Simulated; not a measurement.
# MgAlF5, r2SCAN: a self-consistent calculation at fixed positions

Program: an electronic-structure code (development build), plane waves with its own PAW datasets. The cell is strained, with displaced atoms. It was generated, and needn't be a real material.

## Input

Lengths are in Å, energies in eV and positions fractional. Keys for the starting density, mixing and convergence are left out.

```yaml
crystal:
  lattice:
    - [0.08456, -0.049019, 3.671211]
    - [3.733846, -3.036477, 1.964695]
    - [3.689807, 3.084576, -1.791231]
  atoms:
    - { symbol: Mg, position: [0.955256, 0.023168, 0.970319] }
    - { symbol: Al, position: [0.97648, 0.510581, 0.508976] }
    - { symbol: F, position: [0.031143, 0.754879, 0.687233] }
    - { symbol: F, position: [0.097085, 0.251815, 0.294931] }
    - { symbol: F, position: [0.482181, 0.497329, 0.513139] }
    - { symbol: F, position: [0.699694, 0.78558, 0.183612] }
    - { symbol: F, position: [0.352608, 0.191661, 0.824183] }
kpoints:
  mp_grid: { grid: [6, 4, 4], shift: [0.0, 0.5, 0.0] }
magnetization:
  spin_polarized: false
scf:
  occupations: { method: fermi_dirac }
  lower_state_search: "off"
hamiltonian:
  pseudopotentials: { kind: paw }
  xc: r2scan
basis:
  ecutwfc: 500
```

## Result

- Free energy: -6526.3836 eV per cell, -932.3405 eV per atom (its zero depends on the PAW datasets)
- Energy extrapolated to zero smearing: -6526.3836 eV per cell
- Valence electrons: 48
- k-points at the start of the run: 48
- Spin: not polarised

Electrons near each atom are the smooth valence density's integral over a sphere (radii in Å: Mg 1.40, Al 1.40, F 0.96). The spheres may overlap, only waves up to 11 Å⁻¹ are summed, and the values aren't ionic charges.

| Atom | Electrons |
|---|---|
| Mg 1 | 9.21 |
| Al 2 | 4.95 |
| F 3 | 6.87 |
| F 4 | 6.81 |
| F 5 | 6.85 |
| F 6 | 6.80 |
| F 7 | 6.82 |

Long-wave Fourier components of the smooth valence density, as its integral over the cell times exp(-iG·r), in electrons:

| h k l | d, Å | Re | Im |
|---|---|---|---|
| 0 0 1 | 4.730 | 1.58 | 1.67 |
| 0 1 0 | 4.665 | 4.29 | -0.94 |
| 0 1 1 | 3.709 | 14.7 | -0.01 |
| 1 1 0 | 3.350 | -1.12 | 3.74 |
| 1 0 -1 | 3.228 | -0.45 | 4.00 |
| 1 1 -1 | 3.178 | 9.24 | -6.53 |
| 1 0 0 | 3.101 | 6.64 | -2.04 |
| 0 1 -1 | 3.035 | 14.9 | -3.38 |
| 1 2 0 | 2.454 | -7.98 | 3.34 |
| 1 1 1 | 2.436 | -12.1 | 5.47 |
| 1 0 -2 | 2.375 | -9.21 | 2.73 |
| 0 0 2 | 2.365 | -2.68 | 1.02 |
| 0 2 0 | 2.333 | -6.27 | -2.42 |
| 1 -1 -1 | 2.326 | -9.83 | 5.27 |

This state isn't known to be the ground state.
